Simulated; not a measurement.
# Sn2Al2Y3, a composed functional: a self-consistent calculation at fixed positions

Program: an electronic-structure code (development build), plane waves with its own PAW datasets. The cell is a known structure type with other elements put in, at an estimated volume, with no exact symmetry. It was generated, and needn't be a real material.

## Input

Lengths are in Å, energies in eV and positions fractional. Keys for the starting density, mixing and convergence are left out.

```yaml
crystal:
  lattice:
    - [0.12256781, -0.09868585, 4.78228013]
    - [4.39917664, -0.10657576, 0.11069334]
    - [1.90205992, 10.09249493, -2.53335447]
  atoms:
    - { symbol: Sn, position: [0.341307, 0.619475, 0.720702] }
    - { symbol: Sn, position: [0.661025, 0.383801, 0.288258] }
    - { symbol: Al, position: [0.429663, 0.070664, 0.874904] }
    - { symbol: Al, position: [0.566439, 0.937709, 0.133955] }
    - { symbol: "Y", position: [0.00721, 0.51204, 0.006881] }
    - { symbol: "Y", position: [0.157366, 0.80906, 0.37101] }
    - { symbol: "Y", position: [0.798402, 0.156565, 0.644733] }
kpoints:
  mp_grid: { grid: [4, 4, 2], shift: [0.5, 0.0, 0.0] }
magnetization:
  spin_polarized: false
scf:
  occupations: { method: cold, width: 0.0194 }
  lower_state_search: "off"
hamiltonian:
  pseudopotentials: { kind: paw }
  xc: { exchange: r2scan, correlation: pbesol }
basis:
  ecutwfc: 500
```

## Result

- Free energy: -24783.3508 eV per cell, -3540.4787 eV per atom (its zero depends on the PAW datasets)
- Energy extrapolated to zero smearing: -24783.3507 eV per cell
- Valence electrons: 67
- k-points at the start of the run: 16
- Spin: not polarised

Electrons near each atom are the smooth valence density's integral over a sphere (radii in Å: Sn 1.40, Al 1.40, Y 1.40). The spheres may overlap, only waves up to 11 Å⁻¹ are summed, and the values aren't ionic charges.

| Atom | Electrons |
|---|---|
| Sn 1 | 12.35 |
| Sn 2 | 12.35 |
| Al 3 | 2.04 |
| Al 4 | 2.04 |
| Y 5 | 8.63 |
| Y 6 | 8.68 |
| Y 7 | 8.67 |

Long-wave Fourier components of the smooth valence density, as its integral over the cell times exp(-iG·r), in electrons:

| h k l | d, Å | Re | Im |
|---|---|---|---|
| 0 0 1 | 10.082 | -5.04 | 0.27 |
| 0 0 2 | 5.041 | -15.2 | 0.72 |
| 1 0 -1 | 4.687 | -4.78 | 0.71 |
| 1 0 0 | 4.607 | -0.42 | 0.62 |
| 0 1 0 | 4.332 | -13.5 | 1.38 |
| 0 1 1 | 4.250 | -9.65 | 1.44 |
| 1 0 -2 | 3.965 | 10.1 | -2.05 |
| 1 0 1 | 3.824 | 11.6 | -2.39 |
| 0 1 -1 | 3.756 | -2.07 | -1.48 |
| 0 1 2 | 3.601 | 0.94 | -0.37 |
| 0 0 3 | 3.361 | 25.1 | -3.03 |
| 1 1 0 | 3.315 | 21.1 | 3.24 |
| 1 1 -1 | 3.208 | -12.1 | -1.58 |
| 1 -1 -1 | 3.156 | 21.3 | 0.95 |

This state isn't known to be the ground state.
